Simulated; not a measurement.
# Rb3Cl12V4, r2SCAN +U: a self-consistent calculation at fixed positions

Program: an electronic-structure code (development build), plane waves with its own PAW datasets. The cell is a crystal's, with a point defect. It was generated, and needn't be a real material.

## Input

Lengths are in Å, energies in eV and positions fractional. Keys for the starting density, mixing and convergence are left out.

```yaml
crystal:
  lattice:
    - [6.729922, 0.174311, -0.120025]
    - [-3.315882, 6.089319, 6.255881]
    - [3.112124, -5.815033, 5.856009]
  atoms:
    - { symbol: Rb, position: [0.323968, 0.688434, 0.047388], spin: 0.0 }
    - { symbol: Rb, position: [0.3411, 0.223608, 0.574159], spin: 0.0 }
    - { symbol: Rb, position: [0.629257, 0.797132, 0.499034], spin: 0.0 }
    - { symbol: Cl, position: [0.1255, 0.775432, 0.441843], spin: 0.0 }
    - { symbol: Cl, position: [0.132041, 0.280978, 0.006114], spin: 0.0 }
    - { symbol: Cl, position: [0.851197, 0.48424, 0.308547], spin: 0.0 }
    - { symbol: Cl, position: [0.837103, 0.938678, 0.799956], spin: 0.0 }
    - { symbol: Cl, position: [0.658664, 0.013896, 0.195989], spin: 0.0 }
    - { symbol: Cl, position: [0.672104, 0.558097, 0.729352], spin: 0.0 }
    - { symbol: Cl, position: [0.796433, 0.683963, 0.045995], spin: 0.0 }
    - { symbol: Cl, position: [0.850389, 0.237493, 0.548781], spin: 0.0 }
    - { symbol: Cl, position: [0.149098, 0.016662, 0.202502], spin: 0.0 }
    - { symbol: Cl, position: [0.087742, 0.543008, 0.7146], spin: 0.0 }
    - { symbol: Cl, position: [0.300284, 0.454603, 0.299339], spin: 0.0 }
    - { symbol: Cl, position: [0.35601, 0.968134, 0.77076], spin: 0.0 }
    - { symbol: V, position: [0.006242, 0.010977, 0.992166], spin: -2.0 }
    - { symbol: V, position: [0.028885, 0.510176, 0.498124], spin: -2.0 }
    - { symbol: V, position: [0.943543, 0.235481, 0.251094], spin: 2.0 }
    - { symbol: V, position: [0.036871, 0.740405, 0.747543], spin: -2.0 }
kpoints:
  mp_grid: { grid: [3, 2, 2], shift: [0.5, 0.0, 0.0] }
magnetization:
  spin_polarized: true
scf:
  occupations: { method: gaussian, width: 0.1188 }
hamiltonian:
  pseudopotentials: { kind: paw }
  xc: r2scan
  hubbard:
    projectors: all-electron-ortho-atomic
    sites: [{ species: V, l: d, u: 7.29, j: 0.44 }]
total_charge: -1
basis:
  ecutwfc: 500
```

## Result

- Free energy: -34521.3837 eV per cell, -1816.9149 eV per atom (its zero depends on the PAW datasets)
- Energy extrapolated to zero smearing: -34521.3837 eV per cell
- Valence electrons: 164
- k-points at the start of the run: 8
- Spin: collinear
- Total spin moment of the cell: about -6.0 μB

Electrons near each atom are the smooth valence density's integral over a sphere (radii in Å: Rb 1.40, Cl 1.28, V 1.40). The spheres may overlap, only waves up to 11 Å⁻¹ are summed, and the values aren't ionic charges. The spin moments are the program's own, from other spheres that don't overlap.

| Atom | Electrons | Spin moment, μB |
|---|---|---|
| Rb 1 | 7.47 | 0.00 |
| Rb 2 | 7.45 | 0.00 |
| Rb 3 | 7.47 | 0.00 |
| Cl 4 | 6.35 | -0.01 |
| Cl 5 | 6.49 | 0.01 |
| Cl 6 | 6.38 | -0.01 |
| Cl 7 | 6.40 | -0.01 |
| Cl 8 | 6.35 | 0.01 |
| Cl 9 | 6.32 | 0.00 |
| Cl 10 | 6.28 | 0.00 |
| Cl 11 | 6.35 | 0.00 |
| Cl 12 | 6.33 | -0.01 |
| Cl 13 | 6.82 | -0.04 |
| Cl 14 | 6.39 | -0.02 |
| Cl 15 | 6.32 | -0.01 |
| V 16 | 12.11 | -2.37 |
| V 17 | 12.69 | -2.17 |
| V 18 | 12.11 | 2.27 |
| V 19 | 12.45 | -2.12 |

Long-wave Fourier components of the smooth valence density, as its integral over the cell times exp(-iG·r), in electrons:

| h k l | d, Å | Re | Im |
|---|---|---|---|
| 0 1 0 | 8.748 | -1.13 | 10.7 |
| 0 0 1 | 8.345 | -6.77 | -0.10 |
| 0 1 1 | 6.048 | 1.85 | 4.72 |
| 0 1 -1 | 6.028 | 46.4 | 3.80 |
| 1 0 0 | 6.004 | 49.1 | -4.30 |
| 1 -1 0 | 5.968 | -3.20 | 6.51 |
| 1 0 1 | 5.786 | 4.92 | -3.88 |
| 1 -1 1 | 5.744 | 51.8 | 6.66 |
| 0 2 0 | 4.374 | 3.33 | -8.29 |
| 1 1 0 | 4.322 | -5.97 | -1.55 |
| 1 0 -1 | 4.291 | -0.51 | -0.69 |
| 1 -2 0 | 4.281 | 0.23 | 6.18 |
| 1 -1 -1 | 4.280 | 2.42 | 3.04 |
| 1 1 1 | 4.242 | 3.06 | -12.7 |

A later search on this cell and these settings reached a state 4.8 meV per atom lower, so the state above isn't the ground state.
